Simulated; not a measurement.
# Na4Ag2As2, PBE: a self-consistent calculation at fixed positions

Program: an electronic-structure code (development build), plane waves with its own PAW datasets. The cell is strained, with displaced atoms. It was generated, and needn't be a real material.

## Input

Lengths are in Å, energies in eV and positions fractional. Keys for the starting density, mixing and convergence are left out.

```yaml
crystal:
  lattice:
    - [4.436359, 3.617257, 0.199703]
    - [4.428654, -3.608055, -0.008061]
    - [-0.121875, -0.157799, -5.703906]
  atoms:
    - { symbol: Na, position: [0.699222, 0.005795, 0.735171] }
    - { symbol: Na, position: [0.357653, 0.068883, 0.222999] }
    - { symbol: Na, position: [0.925936, 0.671629, 0.289578] }
    - { symbol: Na, position: [0.026635, 0.339667, 0.724933] }
    - { symbol: Ag, position: [0.534138, 0.525188, 0.030392] }
    - { symbol: Ag, position: [0.477336, 0.4638, 0.488424] }
    - { symbol: As, position: [0.230731, 0.747066, 0.75741] }
    - { symbol: As, position: [0.784579, 0.222655, 0.300981] }
kpoints:
  mp_grid: { grid: [3, 3, 3], shift: [0.5, 0.0, 0.0] }
magnetization:
  spin_polarized: false
scf:
  occupations: { method: fermi_dirac, width: 0.0488 }
  lower_state_search: "off"
hamiltonian:
  pseudopotentials: { kind: paw }
  xc: pbe
basis:
  ecutwfc: 420
```

## Result

- Free energy: -30841.0832 eV per cell, -3855.1354 eV per atom (its zero depends on the PAW datasets)
- Energy extrapolated to zero smearing: -30841.0832 eV per cell
- Valence electrons: 104
- k-points at the start of the run: 14
- Spin: not polarised

Electrons near each atom are the smooth valence density's integral over a sphere (radii in Å: Na 1.40, Ag 1.40, As 1.40). The spheres may overlap, only waves up to 11 Å⁻¹ are summed, and the values aren't ionic charges.

| Atom | Electrons |
|---|---|
| Na 1 | 8.28 |
| Na 2 | 8.29 |
| Na 3 | 8.31 |
| Na 4 | 8.33 |
| Ag 5 | 18.25 |
| Ag 6 | 18.29 |
| As 7 | 14.12 |
| As 8 | 14.29 |

Long-wave Fourier components of the smooth valence density, as the integral over the cell of the density times exp(-iG·r), in electrons:

| h k l | d, Å | Re | Im |
|---|---|---|---|
| 0 0 1 | 5.693 | -6.50 | -3.52 |
| 1 0 0 | 5.596 | -20.9 | 4.57 |
| 0 1 0 | 5.594 | -23.6 | -4.29 |
| 1 1 0 | 4.429 | 33.5 | 3.76 |
| 1 0 -1 | 4.140 | -19.1 | -7.14 |
| 0 1 1 | 4.024 | -11.9 | 10.8 |
| 0 1 -1 | 3.958 | 14.3 | 6.90 |
| 1 0 1 | 3.857 | 11.2 | 4.63 |
| 1 -1 0 | 3.608 | -0.63 | 0.34 |
| 1 1 -1 | 3.571 | 1.40 | -13.4 |
| 1 1 1 | 3.425 | -5.18 | -8.72 |
| 1 -1 -1 | 3.128 | 23.6 | 5.81 |
| 1 -1 1 | 2.973 | -17.8 | -9.35 |
| 0 0 2 | 2.846 | -18.6 | 1.63 |

This state isn't known to be the ground state.
